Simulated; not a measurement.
# Si8S8, r2SCAN: a self-consistent calculation at fixed positions

Program: an electronic-structure code (development build), plane waves with its own PAW datasets. The cell is a known structure type with other elements put in, at an estimated volume. It was generated, and needn't be a real material.

## Input

Lengths are in Å, energies in eV and positions fractional. Keys for the starting density, mixing and convergence are left out.

```yaml
crystal:
  lattice:
    - [-8.014628, 0.0, 2.208987]
    - [0.0, 0.0, 4.417973]
    - [0.0, 9.913903, 2.208987]
  atoms:
    - { symbol: Si, position: [0.53652, 0.37423, 0.67122] }
    - { symbol: Si, position: [0.46348, 0.58197, 0.32878] }
    - { symbol: Si, position: [0.96348, 0.16075, 0.17122] }
    - { symbol: Si, position: [0.03652, 0.29545, 0.82878] }
    - { symbol: S, position: [0.46616, 0.07081, 0.81382] }
    - { symbol: S, position: [0.53384, 0.35079, 0.18618] }
    - { symbol: S, position: [0.03384, 0.78697, 0.31382] }
    - { symbol: S, position: [0.96616, 0.13463, 0.68618] }
    - { symbol: Si, position: [0.76532, 0.86396, 0.99396] }
    - { symbol: Si, position: [0.23468, 0.62324, 0.00604] }
    - { symbol: Si, position: [0.73468, 0.87928, 0.49396] }
    - { symbol: Si, position: [0.26532, 0.10792, 0.50604] }
    - { symbol: S, position: [0.64796, 0.74351, 0.86502] }
    - { symbol: S, position: [0.35204, 0.25649, 0.13498] }
    - { symbol: S, position: [0.85204, 0.64147, 0.36502] }
    - { symbol: S, position: [0.14796, 0.85853, 0.63498] }
kpoints:
  mp_grid: { grid: [3, 4, 2], shift: [0.5, 0.5, 0.5] }
magnetization:
  spin_polarized: false
scf:
  occupations: { method: gaussian, width: 0.1965 }
  lower_state_search: "off"
hamiltonian:
  pseudopotentials: { kind: paw }
  xc: r2scan
basis:
  ecutwfc: 500
```

## Result

- Free energy: -12336.7949 eV per cell, -771.0497 eV per atom (its zero depends on the PAW datasets)
- Energy extrapolated to zero smearing: -12336.6910 eV per cell
- Valence electrons: 80
- k-points at the start of the run: 12
- Spin: not polarised

Electrons near each atom are the smooth valence density's integral over a sphere (radii in Å: Si 1.40, S 1.32). The spheres may overlap, only waves up to 11 Å⁻¹ are summed, and the values aren't ionic charges.

| Atom | Electrons |
|---|---|
| Si 1 | 3.38 |
| Si 2 | 3.38 |
| Si 3 | 3.38 |
| Si 4 | 3.38 |
| S 5 | 6.10 |
| S 6 | 6.10 |
| S 7 | 6.10 |
| S 8 | 6.10 |
| Si 9 | 3.38 |
| Si 10 | 3.38 |
| Si 11 | 3.38 |
| Si 12 | 3.38 |
| S 13 | 6.11 |
| S 14 | 6.11 |
| S 15 | 6.11 |
| S 16 | 6.11 |

Long-wave Fourier components of the smooth valence density, as the integral over the cell of the density times exp(-iG·r), in electrons:

| h k l | d, Å | Re | Im |
|---|---|---|---|
| 1 0 1 | 6.233 | -8.59 | 0.00 |
| 1 0 -1 | 6.233 | -8.59 | 0.00 |
| 0 0 2 | 4.957 | -9.86 | 0.00 |
| 1 0 -2 | 4.216 | 9.03 | 0.00 |
| 1 0 2 | 4.216 | -9.03 | 0.00 |
| 1 1 0 | 4.164 | -1.05 | 4.47 |
| 1 1 1 | 4.164 | 4.48 | 1.05 |
| 0 1 0 | 4.164 | 4.48 | 1.05 |
| 0 1 1 | 4.164 | -1.05 | 4.48 |
| 2 0 0 | 4.007 | 8.50 | 0.00 |
| 2 0 1 | 3.715 | 7.17 | 0.00 |
| 2 0 -1 | 3.715 | -7.17 | 0.00 |
| 1 1 2 | 3.580 | -3.05 | -12.7 |
| 1 1 -1 | 3.580 | -12.7 | 3.05 |

This state isn't known to be the ground state.
